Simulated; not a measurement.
# MgPbLi2, r2SCAN: a self-consistent calculation at fixed positions

Program: an electronic-structure code (development build), plane waves with its own PAW datasets. The cell is strained, with displaced atoms. It was generated, and needn't be a real material.

## Input

Lengths are in Å, energies in eV and positions fractional. Keys for the starting density, mixing and convergence are left out.

```yaml
crystal:
  lattice:
    - [0.025906, 3.38317, 3.426117]
    - [3.54065, -0.026265, 3.478288]
    - [3.513125, 3.407816, 0.001261]
  atoms:
    - { symbol: Mg, position: [0.024517, 0.977187, 0.991457] }
    - { symbol: Pb, position: [0.491774, 0.536959, 0.471965] }
    - { symbol: Li, position: [0.315169, 0.229422, 0.232791] }
    - { symbol: Li, position: [0.721821, 0.788563, 0.769677] }
kpoints:
  mp_grid: { grid: [5, 5, 5], shift: [0.5, 0.5, 0.5] }
magnetization:
  spin_polarized: false
scf:
  occupations: { method: fermi_dirac, width: 0.0116 }
  lower_state_search: "off"
hamiltonian:
  pseudopotentials: { kind: paw }
  xc: r2scan
basis:
  ecutwfc: 500
```

## Result

- Free energy: -14258.5862 eV per cell, -3564.6465 eV per atom (its zero depends on the PAW datasets)
- Energy extrapolated to zero smearing: -14258.5862 eV per cell
- Valence electrons: 30
- k-points at the start of the run: 63
- Spin: not polarised

Electrons near each atom are the smooth valence density's integral over a sphere (radii in Å: Mg 1.40, Pb 1.40, Li 1.40). The spheres may overlap, only waves up to 11 Å⁻¹ are summed, and the values aren't ionic charges.

| Atom | Electrons |
|---|---|
| Mg 1 | 8.76 |
| Pb 2 | 12.12 |
| Li 3 | 2.66 |
| Li 4 | 2.67 |

Long-wave Fourier components of the smooth valence density, as the integral over the cell of the density times exp(-iG·r), in electrons:

| h k l | d, Å | Re | Im |
|---|---|---|---|
| 0 1 0 | 4.033 | -0.83 | 3.35 |
| 1 1 1 | 3.991 | -1.80 | 0.40 |
| 0 0 1 | 3.991 | -1.13 | -1.27 |
| 1 0 0 | 3.952 | -3.06 | -1.56 |
| 0 1 1 | 3.514 | 12.3 | 1.24 |
| 1 1 0 | 3.451 | 12.0 | -0.94 |
| 1 0 1 | 3.408 | 11.8 | 1.65 |
| 1 2 1 | 2.481 | 15.2 | -0.92 |
| 1 -1 0 | 2.447 | 14.6 | -0.44 |
| 1 1 2 | 2.446 | 15.2 | 1.00 |
| 1 0 -1 | 2.443 | 15.0 | -2.37 |
| 0 1 -1 | 2.443 | 14.9 | -1.85 |
| 2 1 1 | 2.407 | 14.9 | -1.35 |
| 0 2 1 | 2.121 | -0.26 | 3.50 |

This state isn't known to be the ground state.
